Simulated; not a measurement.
# O6ReAlCu2, r2SCAN +U: a self-consistent calculation at fixed positions

Program: an electronic-structure code (development build), plane waves with its own PAW datasets. The cell is a known structure type with other elements put in, then strained and with its atoms displaced. It was generated, and needn't be a real material.

## Input

Lengths are in Å, energies in eV and positions fractional. Keys for the starting density, mixing and convergence are left out.

```yaml
crystal:
  lattice:
    - [0.0188, 3.490013, 3.503429]
    - [3.746618, -0.060123, 3.582352]
    - [3.646622, 3.46894, 0.039873]
  atoms:
    - { symbol: O, position: [0.756269, 0.251803, 0.252042] }
    - { symbol: O, position: [0.248696, 0.743804, 0.243714] }
    - { symbol: O, position: [0.244608, 0.755453, 0.762741] }
    - { symbol: O, position: [0.754719, 0.247275, 0.743016] }
    - { symbol: O, position: [0.254899, 0.256858, 0.749772] }
    - { symbol: O, position: [0.745903, 0.758535, 0.239942] }
    - { symbol: Re, position: [0.985024, 0.001266, 0.995986] }
    - { symbol: Al, position: [0.491487, 0.499673, 0.497016] }
    - { symbol: Cu, position: [0.246866, 0.252289, 0.258467] }
    - { symbol: Cu, position: [0.734322, 0.754409, 0.757429] }
kpoints:
  mp_grid: { grid: [5, 4, 5], shift: [0.5, 0.5, 0.5] }
magnetization:
  spin_polarized: true
scf:
  occupations: { method: methfessel_paxton, width: 0.0112 }
hamiltonian:
  pseudopotentials: { kind: paw }
  xc: r2scan
  hubbard:
    projectors: all-electron-ortho-atomic
    sites:
      - { species: Cu, l: d, u_eff: 6.21 }
      - { species: Re, l: d, u_eff: 2.04 }
    double_counting: amf
basis:
  ecutwfc: 500
```

## Result

- Free energy: -28091.8288 eV per cell, -2809.1829 eV per atom (its zero depends on the PAW datasets)
- Energy extrapolated to zero smearing: -28091.8288 eV per cell
- Valence electrons: 92
- k-points at the start of the run: 50
- Spin: collinear, with every site's spin moment under 0.01 μB

Electrons near each atom are the smooth valence density's integral over a sphere (radii in Å: O 0.95, Re 1.40, Al 1.40, Cu 1.40). The spheres may overlap, only waves up to 11 Å⁻¹ are summed, and the values aren't ionic charges.

| Atom | Electrons |
|---|---|
| O 1 | 5.88 |
| O 2 | 5.99 |
| O 3 | 5.93 |
| O 4 | 6.05 |
| O 5 | 5.97 |
| O 6 | 6.05 |
| Re 7 | 16.55 |
| Al 8 | 5.41 |
| Cu 9 | 18.07 |
| Cu 10 | 18.07 |

Long-wave Fourier components of the smooth valence density, as its integral over the cell times exp(-iG·r), in electrons:

| h k l | d, Å | Re | Im |
|---|---|---|---|
| 0 1 0 | 4.213 | 9.51 | -0.14 |
| 1 1 1 | 4.120 | 10.1 | 0.91 |
| 1 0 0 | 4.093 | 8.06 | 0.73 |
| 0 0 1 | 4.063 | 9.61 | 0.22 |
| 0 1 1 | 3.685 | -11.0 | 3.66 |
| 1 1 0 | 3.521 | -11.3 | 0.11 |
| 1 0 1 | 3.509 | -11.3 | 0.40 |
| 1 2 1 | 2.589 | 26.0 | 1.90 |
| 1 -1 0 | 2.570 | 25.8 | 3.38 |
| 1 1 2 | 2.513 | 25.5 | -0.47 |
| 1 0 -1 | 2.505 | 25.3 | 2.91 |
| 0 1 -1 | 2.499 | 25.4 | 1.50 |
| 2 1 1 | 2.473 | 25.0 | 1.84 |
| 0 2 1 | 2.240 | 4.54 | 0.10 |

This state isn't known to be the ground state.
